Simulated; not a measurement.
# S3C4H5F, a composed functional: a self-consistent calculation at fixed positions

Program: an electronic-structure code (development build), plane waves with its own PAW datasets. The system is an isolated atom, molecule or cluster in a periodic box.

## Input

Lengths are in Å, energies in eV and positions fractional. Keys for the starting density, mixing and convergence are left out.

```yaml
crystal:
  lattice:
    - [16.671862, 0.0, 0.0]
    - [0.0, 14.101265, 0.0]
    - [0.0, 0.0, 15.494806]
  atoms:
    - { symbol: S, position: [0.410131944, 0.627628126, 0.550671032] }
    - { symbol: S, position: [0.46173808, 0.561861437, 0.661117769] }
    - { symbol: C, position: [0.562233607, 0.546143315, 0.612047754] }
    - { symbol: C, position: [0.624163075, 0.53391995, 0.582461695] }
    - { symbol: C, position: [0.360329544, 0.518880613, 0.511635641] }
    - { symbol: C, position: [0.421053189, 0.453142074, 0.466910133] }
    - { symbol: S, position: [0.445525541, 0.495620635, 0.360429959] }
    - { symbol: H, position: [0.685043313, 0.515546255, 0.558899349] }
    - { symbol: H, position: [0.32975587, 0.484036251, 0.56366738] }
    - { symbol: H, position: [0.314956687, 0.537161168, 0.465894682] }
    - { symbol: H, position: [0.471217199, 0.455712819, 0.502185194] }
    - { symbol: F, position: [0.385725857, 0.372371874, 0.464489268] }
    - { symbol: H, position: [0.497418081, 0.427571557, 0.338882231] }
kpoints:
  mp_grid: { grid: [1, 1, 1], shift: [0.0, 0.0, 0.0] }
magnetization:
  spin_polarized: false
scf:
  occupations: { method: fixed }
  lower_state_search: "off"
hamiltonian:
  pseudopotentials: { kind: paw }
  xc: { exchange: r2scan, correlation: pbe }
basis:
  ecutwfc: 500
```

## Result

- Free energy: -4610.1834 eV per cell, -354.6295 eV per atom (its zero depends on the PAW datasets)
- Valence electrons: 46
- k-points at the start of the run: 1
- Spin: not polarised

Electrons near each atom are the smooth valence density's integral over a sphere (radii in Å: S 1.32, C 1.06, H 0.66, F 0.96). The spheres may overlap, only waves up to 11 Å⁻¹ are summed, and the values aren't ionic charges.

| Atom | Electrons |
|---|---|
| S 1 | 5.50 |
| S 2 | 5.42 |
| C 3 | 4.55 |
| C 4 | 4.66 |
| C 5 | 4.57 |
| C 6 | 5.28 |
| S 7 | 5.73 |
| H 8 | 0.80 |
| H 9 | 0.90 |
| H 10 | 0.91 |
| H 11 | 1.03 |
| F 12 | 6.98 |
| H 13 | 0.77 |

Long-wave Fourier components of the smooth valence density, as the integral over the cell of the density times exp(-iG·r), in electrons:

| h k l | d, Å | Re | Im |
|---|---|---|---|
| 1 0 0 | 16.672 | -37.0 | -12.7 |
| 0 0 1 | 15.495 | -37.4 | 4.39 |
| 0 1 0 | 14.101 | -39.7 | 2.08 |
| 1 0 1 | 11.350 | 26.3 | 7.99 |
| 1 0 -1 | 11.350 | 32.5 | 15.0 |
| 1 1 0 | 10.767 | 30.0 | 7.96 |
| 1 -1 0 | 10.767 | 33.8 | 12.0 |
| 0 1 1 | 10.429 | 26.0 | -4.45 |
| 0 1 -1 | 10.429 | 37.9 | 3.04 |
| 1 1 1 | 8.842 | -15.0 | -3.90 |
| 1 1 -1 | 8.842 | -31.2 | -12.4 |
| 1 -1 1 | 8.842 | -29.1 | -8.13 |
| 1 -1 -1 | 8.842 | -24.9 | -11.2 |
| 2 0 0 | 8.336 | 16.3 | 19.0 |

This state isn't known to be the ground state.
